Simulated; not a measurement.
# Al2Sb4Se8Br2, revPBE: a self-consistent calculation at fixed positions

Program: an electronic-structure code (development build), plane waves with its own PAW datasets. The cell is a known structure type with other elements put in, then strained and with its atoms displaced. It was generated, and needn't be a real material.

## Input

Lengths are in Å, energies in eV and positions fractional. Keys for the starting density, mixing and convergence are left out.

```yaml
crystal:
  lattice:
    - [-0.086176, 3.863725, -0.094096]
    - [10.35274, -2.155507, 0.332215]
    - [-5.052432, 2.281792, -10.40404]
  atoms:
    - { symbol: Al, position: [0.325739, 0.126529, 0.444991] }
    - { symbol: Al, position: [0.650078, 0.887689, 0.563576] }
    - { symbol: Sb, position: [0.04937, 0.321349, 0.220756] }
    - { symbol: Sb, position: [0.954313, 0.676901, 0.771876] }
    - { symbol: Sb, position: [0.292195, 0.692581, 0.092561] }
    - { symbol: Sb, position: [0.685075, 0.311526, 0.903931] }
    - { symbol: Se, position: [0.232089, 0.084795, 0.652622] }
    - { symbol: Se, position: [0.777088, 0.920405, 0.348192] }
    - { symbol: Se, position: [0.662302, 0.494821, 0.135097] }
    - { symbol: Se, position: [0.328166, 0.504327, 0.865492] }
    - { symbol: Se, position: [0.48379, 0.139309, 0.215971] }
    - { symbol: Se, position: [0.551308, 0.868412, 0.788269] }
    - { symbol: Se, position: [0.116049, 0.171064, 0.973226] }
    - { symbol: Se, position: [0.890752, 0.831572, 0.019548] }
    - { symbol: Br, position: [0.902941, 0.331066, 0.53629] }
    - { symbol: Br, position: [0.083143, 0.665991, 0.458877] }
kpoints:
  mp_grid: { grid: [5, 2, 2], shift: [0.5, 0.5, 0.0] }
magnetization:
  spin_polarized: false
scf:
  occupations: { method: fermi_dirac }
  lower_state_search: "off"
hamiltonian:
  pseudopotentials: { kind: paw }
  xc: revpbe
basis:
  ecutwfc: 420
```

## Result

- Free energy: -76410.2318 eV per cell, -4775.6395 eV per atom (its zero depends on the PAW datasets)
- Energy extrapolated to zero smearing: -76410.2305 eV per cell
- Valence electrons: 208
- k-points at the start of the run: 10
- Spin: not polarised

Electrons near each atom are the smooth valence density's integral over a sphere (radii in Å: Al 1.40, Sb 1.40, Se 1.40, Br 1.40). The spheres may overlap, only waves up to 11 Å⁻¹ are summed, and the values aren't ionic charges.

| Atom | Electrons |
|---|---|
| Al 1 | 1.81 |
| Al 2 | 1.79 |
| Sb 3 | 13.03 |
| Sb 4 | 12.99 |
| Sb 5 | 13.03 |
| Sb 6 | 13.06 |
| Se 7 | 15.03 |
| Se 8 | 14.99 |
| Se 9 | 15.11 |
| Se 10 | 15.13 |
| Se 11 | 15.02 |
| Se 12 | 14.97 |
| Se 13 | 15.09 |
| Se 14 | 15.05 |
| Br 15 | 6.09 |
| Br 16 | 6.06 |

Long-wave Fourier components of the smooth valence density, as its integral over the cell times exp(-iG·r), in electrons:

| h k l | d, Å | Re | Im |
|---|---|---|---|
| 0 0 1 | 10.206 | 50.5 | 0.88 |
| 0 1 -1 | 9.243 | -8.45 | -0.19 |
| 0 1 0 | 9.156 | 5.83 | -1.26 |
| 0 1 -2 | 5.709 | 0.27 | -0.18 |
| 0 1 1 | 5.647 | -35.7 | 0.59 |
| 0 2 -1 | 5.152 | -21.1 | 1.21 |
| 0 0 2 | 5.103 | -13.3 | 1.25 |
| 0 2 -2 | 4.622 | 13.0 | -0.11 |
| 0 2 0 | 4.578 | -12.9 | 0.24 |
| 1 -1 1 | 3.823 | 16.1 | 2.04 |
| 0 1 -3 | 3.811 | -15.4 | 1.15 |
| 0 1 2 | 3.780 | -8.62 | 2.07 |
| 1 0 0 | 3.731 | 4.76 | 1.28 |
| 1 0 1 | 3.667 | 9.62 | -0.81 |

This state isn't known to be the ground state.
